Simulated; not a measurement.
# TmRb, a composed functional: a self-consistent calculation at fixed positions

Program: an electronic-structure code (development build), plane waves with its own PAW datasets. The cell is a known structure type with other elements put in, then strained and with its atoms displaced. It was generated, and needn't be a real material.

## Input

Lengths are in Å, energies in eV and positions fractional. Keys for the starting density, mixing and convergence are left out.

```yaml
crystal:
  lattice:
    - [3.99396, 0.001019, 0.012408]
    - [0.001019, 3.967744, -0.003949]
    - [0.012408, -0.003949, 3.974789]
  atoms:
    - { symbol: Tm, position: [0.492538, 0.514453, 0.509491] }
    - { symbol: Rb, position: [0.006939, 0.002329, 0.996697] }
kpoints:
  mp_grid: { grid: [5, 5, 5], shift: [0.0, 0.5, 0.0] }
magnetization:
  spin_polarized: false
scf:
  occupations: { method: fermi_dirac }
  lower_state_search: standard
hamiltonian:
  pseudopotentials: { kind: paw }
  xc: { exchange: r2scan, correlation: pbesol }
basis:
  ecutwfc: 500
```

## Result

- Free energy: -16215.3568 eV per cell, -8107.6784 eV per atom (its zero depends on the PAW datasets)
- Energy extrapolated to zero smearing: -16215.1829 eV per cell
- Valence electrons: 32
- k-points at the start of the run: 63
- Spin: not polarised

Electrons near each atom are the smooth valence density's integral over a sphere (radii in Å: Tm 1.40, Rb 1.40). The spheres may overlap, only waves up to 11 Å⁻¹ are summed, and the values aren't ionic charges.

| Atom | Electrons |
|---|---|
| Tm 1 | 20.87 |
| Rb 2 | 7.61 |

Long-wave Fourier components of the smooth valence density, as its integral over the cell times exp(-iG·r), in electrons:

| h k l | d, Å | Re | Im |
|---|---|---|---|
| 1 0 0 | 3.994 | -12.6 | -1.08 |
| 0 0 1 | 3.975 | -12.5 | 1.18 |
| 0 1 0 | 3.968 | -12.5 | 1.55 |
| 1 0 1 | 2.826 | 19.1 | -0.28 |
| 1 1 0 | 2.816 | 18.9 | -0.89 |
| 1 -1 0 | 2.814 | 18.8 | 1.98 |
| 0 1 -1 | 2.811 | 18.9 | -0.61 |
| 1 0 -1 | 2.809 | 18.9 | 1.38 |
| 0 1 1 | 2.805 | 18.7 | -2.25 |
| 1 -1 1 | 2.303 | -10.5 | -1.06 |
| 1 1 1 | 2.301 | -10.4 | 1.27 |
| 1 1 -1 | 2.294 | -10.5 | -0.42 |
| 1 -1 -1 | 2.291 | -10.2 | -2.72 |
| 2 0 0 | 1.997 | 13.6 | 0.95 |

This state isn't known to be the ground state.
